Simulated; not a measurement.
# O6ZrNa2H6, PBE: a self-consistent calculation at fixed positions

Program: an electronic-structure code (development build), plane waves with its own PAW datasets. The cell is disordered. It was generated, and needn't be a real material.

## Input

Lengths are in Å, energies in eV and positions fractional. Keys for the starting density, mixing and convergence are left out.

```yaml
crystal:
  lattice:
    - [5.948411, -0.687476, -0.258967]
    - [-0.846082, 5.808038, -0.173704]
    - [-0.424158, 0.585835, 4.762427]
  atoms:
    - { symbol: O, position: [0.950906, 0.320656, 0.726382] }
    - { symbol: O, position: [0.212596, 0.481355, 0.51608] }
    - { symbol: O, position: [0.592636, 0.857038, 0.99257] }
    - { symbol: O, position: [0.187228, 0.76502, 0.623008] }
    - { symbol: O, position: [0.302187, 0.428713, 0.174179] }
    - { symbol: O, position: [0.043153, 0.04651, 0.697995] }
    - { symbol: Zr, position: [0.47641, 0.181461, 0.616507] }
    - { symbol: Na, position: [0.679268, 0.741683, 0.520759] }
    - { symbol: Na, position: [0.048595, 0.728074, 0.100054] }
    - { symbol: H, position: [0.786385, 0.389688, 0.934983] }
    - { symbol: H, position: [0.47994, 0.283219, 0.10672] }
    - { symbol: H, position: [0.225638, 0.321692, 0.867936] }
    - { symbol: H, position: [0.37131, 0.550429, 0.818325] }
    - { symbol: H, position: [0.908887, 0.133745, 0.409634] }
    - { symbol: H, position: [0.741029, 0.35937, 0.208603] }
kpoints:
  mp_grid: { grid: [3, 3, 4], shift: [0.5, 0.0, 0.5] }
magnetization:
  spin_polarized: false
scf:
  occupations: { method: fermi_dirac }
  lower_state_search: "off"
hamiltonian:
  pseudopotentials: { kind: paw }
  xc: pbe
basis:
  ecutwfc: 420
```

## Result

- Free energy: -10637.3373 eV per cell, -709.1558 eV per atom (its zero depends on the PAW datasets)
- Energy extrapolated to zero smearing: -10637.2664 eV per cell
- Valence electrons: 72
- k-points at the start of the run: 18
- Spin: not polarised

Electrons near each atom are the smooth valence density's integral over a sphere (radii in Å: O 0.95, Zr 1.40, Na 1.40, H 0.66). The spheres may overlap, only waves up to 11 Å⁻¹ are summed, and the values aren't ionic charges.

| Atom | Electrons |
|---|---|
| O 1 | 5.35 |
| O 2 | 5.36 |
| O 3 | 5.36 |
| O 4 | 5.36 |
| O 5 | 5.38 |
| O 6 | 5.36 |
| Zr 7 | 9.55 |
| Na 8 | 8.25 |
| Na 9 | 8.22 |
| H 10 | 0.53 |
| H 11 | 0.50 |
| H 12 | 0.47 |
| H 13 | 0.43 |
| H 14 | 0.42 |
| H 15 | 0.54 |

Long-wave Fourier components of the smooth valence density, as its integral over the cell times exp(-iG·r), in electrons:

| h k l | d, Å | Re | Im |
|---|---|---|---|
| 1 0 0 | 5.752 | 2.04 | -8.33 |
| 0 1 0 | 5.664 | -3.04 | 4.71 |
| 0 0 1 | 4.755 | -9.41 | 12.1 |
| 1 -1 0 | 4.641 | 1.04 | 3.98 |
| 1 0 -1 | 3.907 | 3.99 | -1.11 |
| 0 1 1 | 3.774 | 7.23 | 11.9 |
| 1 1 0 | 3.618 | -6.13 | 11.3 |
| 1 -1 -1 | 3.615 | -3.58 | 1.69 |
| 0 1 -1 | 3.522 | -6.49 | -4.64 |
| 1 0 1 | 3.463 | 2.18 | 3.68 |
| 1 -1 1 | 3.089 | -4.59 | -3.70 |
| 1 1 -1 | 2.925 | -7.95 | 0.45 |
| 2 0 0 | 2.876 | 4.32 | -12.0 |
| 2 -1 0 | 2.862 | -7.02 | 1.64 |

This state isn't known to be the ground state.
